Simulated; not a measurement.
# F2Ba2Bi2Pd, PBE with spin-orbit coupling: a self-consistent calculation at fixed positions

Program: an electronic-structure code (development build), plane waves with its own PAW datasets. The cell is a known structure type with other elements put in, at an estimated volume. It was generated, and needn't be a real material.

## Input

Lengths are in Å, energies in eV and positions fractional. Keys for the starting density, mixing and convergence are left out.

```yaml
crystal:
  lattice:
    - [0.0, 4.557955, 0.0]
    - [4.557955, 0.0, 0.0]
    - [2.278977, 2.278977, -7.732327]
  atoms:
    - { symbol: F, position: [0.75, 0.25, 0.5] }
    - { symbol: F, position: [0.25, 0.75, 0.5] }
    - { symbol: Ba, position: [0.3652, 0.3652, 0.2696] }
    - { symbol: Ba, position: [0.6348, 0.6348, 0.7304] }
    - { symbol: Bi, position: [0.5, 0.0, 0.0] }
    - { symbol: Bi, position: [0.0, 0.5, 0.0] }
    - { symbol: Pd, position: [0.0, 0.0, 0.0], spin: 1, spin_axis: [0.27205, 0.27205, -0.92303] }
kpoints:
  mp_grid: { grid: [4, 4, 3], shift: [0.5, 0.5, 0.5] }
magnetization:
  noncollinear: true
  spin_orbit: true
scf:
  occupations: { method: fermi_dirac }
hamiltonian:
  pseudopotentials: { kind: paw_fr }
  xc: pbe
basis:
  ecutwfc: 420
```

## Result

- Free energy: -45375.4399 eV per cell, -6482.2057 eV per atom (its zero depends on the PAW datasets)
- Energy extrapolated to zero smearing: -45375.3868 eV per cell
- Valence electrons: 82
- k-points at the start of the run: 16
- Spin: spinor wavefunctions, with every site's spin moment under 0.01 μB

Electrons near each atom are the smooth valence density's integral over a sphere (radii in Å: F 0.96, Ba 1.40, Bi 1.40, Pd 1.40). The spheres may overlap, only waves up to 11 Å⁻¹ are summed, and the values aren't ionic charges.

| Atom | Electrons |
|---|---|
| F 1 | 6.65 |
| F 2 | 6.65 |
| Ba 3 | 7.49 |
| Ba 4 | 7.49 |
| Bi 5 | 13.68 |
| Bi 6 | 13.68 |
| Pd 7 | 18.50 |

Long-wave Fourier components of the smooth valence density, as its integral over the cell times exp(-iG·r), in electrons:

| h k l | d, Å | Re | Im |
|---|---|---|---|
| 0 0 1 | 7.732 | 27.9 | 0.00 |
| 0 1 0 | 4.372 | 6.84 | 0.00 |
| 1 0 0 | 4.372 | 6.84 | 0.00 |
| 0 1 1 | 4.372 | 6.84 | 0.00 |
| 1 0 1 | 4.372 | 6.84 | 0.00 |
| 0 0 2 | 3.866 | 36.3 | 0.00 |
| 0 1 -1 | 3.415 | 19.7 | 0.00 |
| 1 0 -1 | 3.415 | 19.7 | 0.00 |
| 0 1 2 | 3.415 | 19.7 | 0.00 |
| 1 0 2 | 3.415 | 19.7 | 0.00 |
| 1 -1 0 | 3.223 | -8.54 | 0.00 |
| 1 1 1 | 3.223 | -8.54 | 0.00 |
| 1 1 0 | 2.975 | 6.11 | 0.00 |
| 1 -1 1 | 2.975 | 6.11 | 0.00 |

This state isn't known to be the ground state.
